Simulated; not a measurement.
# Cl4Re2, r2SCAN: a self-consistent calculation at fixed positions

Program: an electronic-structure code (development build), plane waves with its own PAW datasets. The cell is a slab in vacuum. It was generated, and needn't be a real material.

## Input

Lengths are in Å, energies in eV and positions fractional. Keys for the starting density, mixing and convergence are left out.

```yaml
crystal:
  lattice:
    - [5.569602, 0.0, 0.0]
    - [0.035476, 5.65549, 0.0]
    - [0.0, 0.0, 21.12123337]
  atoms:
    - { symbol: Cl, position: [0.06989, 0.153673, 0.40269604], spin: 0.0 }
    - { symbol: Cl, position: [0.552565, 0.266632, 0.52107602], spin: 0.0 }
    - { symbol: Cl, position: [0.999228, 0.666001, 0.53572123], spin: 0.0 }
    - { symbol: Cl, position: [0.544694, 0.700463, 0.40243862], spin: 0.0 }
    - { symbol: Re, position: [0.79572, 0.438476, 0.58281607], spin: 2.0 }
    - { symbol: Re, position: [0.313664, 0.477151, 0.59756138], spin: -2.0 }
kpoints:
  mp_grid: { grid: [3, 3, 1], shift: [0.0, 0.0, 0.0] }
magnetization:
  spin_polarized: true
scf:
  occupations: { method: fermi_dirac }
hamiltonian:
  pseudopotentials: { kind: paw }
  xc: r2scan
efield:
  axis: 3
  dipole_correction: true
  amplitude: -0.137
basis:
  ecutwfc: 500
```

## Result

- Free energy: -26086.6395 eV per cell, -4347.7732 eV per atom (its zero depends on the PAW datasets)
- Energy extrapolated to zero smearing: -26086.5745 eV per cell
- Valence electrons: 58
- k-points at the start of the run: 5
- Spin: collinear
- Total spin moment of the cell: about -3.3 μB

Electrons near each atom are the smooth valence density's integral over a sphere (radii in Å: Cl 1.28, Re 1.40). The spheres may overlap, only waves up to 11 Å⁻¹ are summed, and the values aren't ionic charges. The spin moments are the program's own, from other spheres that don't overlap.

| Atom | Electrons | Spin moment, μB |
|---|---|---|
| Cl 1 | 5.90 | -0.74 |
| Cl 2 | 6.43 | -0.03 |
| Cl 3 | 6.63 | 0.03 |
| Cl 4 | 5.91 | -0.72 |
| Re 5 | 14.05 | 1.08 |
| Re 6 | 13.28 | -2.46 |

Long-wave Fourier components of the smooth valence density, as its integral over the cell times exp(-iG·r), in electrons:

| h k l | d, Å | Re | Im |
|---|---|---|---|
| 0 0 1 | 21.121 | -49.7 | 10.2 |
| 0 0 2 | 10.561 | 28.6 | -17.5 |
| 0 0 3 | 7.040 | -3.63 | 20.0 |
| 0 1 0 | 5.655 | -25.6 | -6.39 |
| 1 0 0 | 5.569 | -1.33 | 1.49 |
| 0 1 1 | 5.463 | 25.2 | -8.60 |
| 0 1 -1 | 5.463 | 18.4 | 19.8 |
| 1 0 1 | 5.385 | 0.84 | -2.36 |
| 1 0 -1 | 5.385 | 1.04 | -1.84 |
| 0 0 4 | 5.280 | -15.7 | -18.0 |
| 0 1 2 | 4.986 | -17.3 | 19.5 |
| 0 1 -2 | 4.986 | -6.37 | -26.6 |
| 1 0 2 | 4.926 | 0.76 | 3.59 |
| 1 0 -2 | 4.926 | -0.83 | 3.33 |

This state isn't known to be the ground state.
